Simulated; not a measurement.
# N2Br2H8, PBE: a self-consistent calculation at fixed positions

Program: an electronic-structure code (development build), plane waves with its own PAW datasets. The cell is strained, with displaced atoms. It was generated, and needn't be a real material.

## Input

Lengths are in Å, energies in eV and positions fractional. Keys for the starting density, mixing and convergence are left out.

```yaml
crystal:
  lattice:
    - [4.038605, 0.06033, -4.046076]
    - [0.014894, 3.912297, -0.045436]
    - [4.007987, -0.030542, 4.015458]
  atoms:
    - { symbol: "N", position: [0.001548, 0.979016, 0.027133] }
    - { symbol: "N", position: [0.498053, 0.995301, 0.473883] }
    - { symbol: Br, position: [0.99849, 0.525192, 0.512264] }
    - { symbol: Br, position: [0.516468, 0.534482, 0.004288] }
    - { symbol: H, position: [0.026775, 0.165595, 0.149034] }
    - { symbol: H, position: [0.521154, 0.155682, 0.664248] }
    - { symbol: H, position: [0.119239, 0.840443, 0.995312] }
    - { symbol: H, position: [0.653988, 0.858445, 0.510364] }
    - { symbol: H, position: [0.341368, 0.877264, 0.512355] }
    - { symbol: H, position: [0.844432, 0.850109, 0.99231] }
    - { symbol: H, position: [0.004798, 0.15834, 0.842153] }
    - { symbol: H, position: [0.512459, 0.101749, 0.336632] }
kpoints:
  mp_grid: { grid: [3, 5, 3], shift: [0.0, 0.5, 0.0] }
magnetization:
  spin_polarized: false
scf:
  occupations: { method: fermi_dirac }
  lower_state_search: "off"
hamiltonian:
  pseudopotentials: { kind: paw }
  xc: pbe
basis:
  ecutwfc: 420
```

## Result

- Free energy: -6464.6889 eV per cell, -538.7241 eV per atom (its zero depends on the PAW datasets)
- Energy extrapolated to zero smearing: -6464.6889 eV per cell
- Valence electrons: 32
- k-points at the start of the run: 23
- Spin: not polarised

Electrons near each atom are the smooth valence density's integral over a sphere (radii in Å: N 1.02, Br 1.40, H 0.66). The spheres may overlap, only waves up to 11 Å⁻¹ are summed, and the values aren't ionic charges.

| Atom | Electrons |
|---|---|
| N 1 | 5.62 |
| N 2 | 5.59 |
| Br 3 | 6.09 |
| Br 4 | 6.10 |
| H 5 | 0.94 |
| H 6 | 0.62 |
| H 7 | 1.28 |
| H 8 | 0.89 |
| H 9 | 0.89 |
| H 10 | 0.87 |
| H 11 | 0.61 |
| H 12 | 1.22 |

Long-wave Fourier components of the smooth valence density, as its integral over the cell times exp(-iG·r), in electrons:

| h k l | d, Å | Re | Im |
|---|---|---|---|
| 1 0 0 | 5.716 | 0.14 | 0.66 |
| 0 0 1 | 5.673 | 0.09 | -1.00 |
| 1 0 -1 | 4.030 | 2.41 | -0.08 |
| 1 0 1 | 4.023 | 2.22 | 0.83 |
| 0 1 0 | 3.912 | 2.79 | 2.24 |
| 1 1 0 | 3.261 | -0.37 | -0.23 |
| 0 1 -1 | 3.237 | -0.27 | 1.93 |
| 0 1 1 | 3.204 | -0.03 | -0.84 |
| 1 -1 0 | 3.196 | -0.06 | -0.59 |
| 2 0 0 | 2.858 | 13.3 | -0.95 |
| 1 1 -1 | 2.839 | 13.0 | -0.45 |
| 0 0 2 | 2.837 | 12.7 | -0.62 |
| 1 1 1 | 2.815 | 12.6 | -0.60 |
| 1 -1 1 | 2.794 | 12.9 | -0.11 |

This state isn't known to be the ground state.
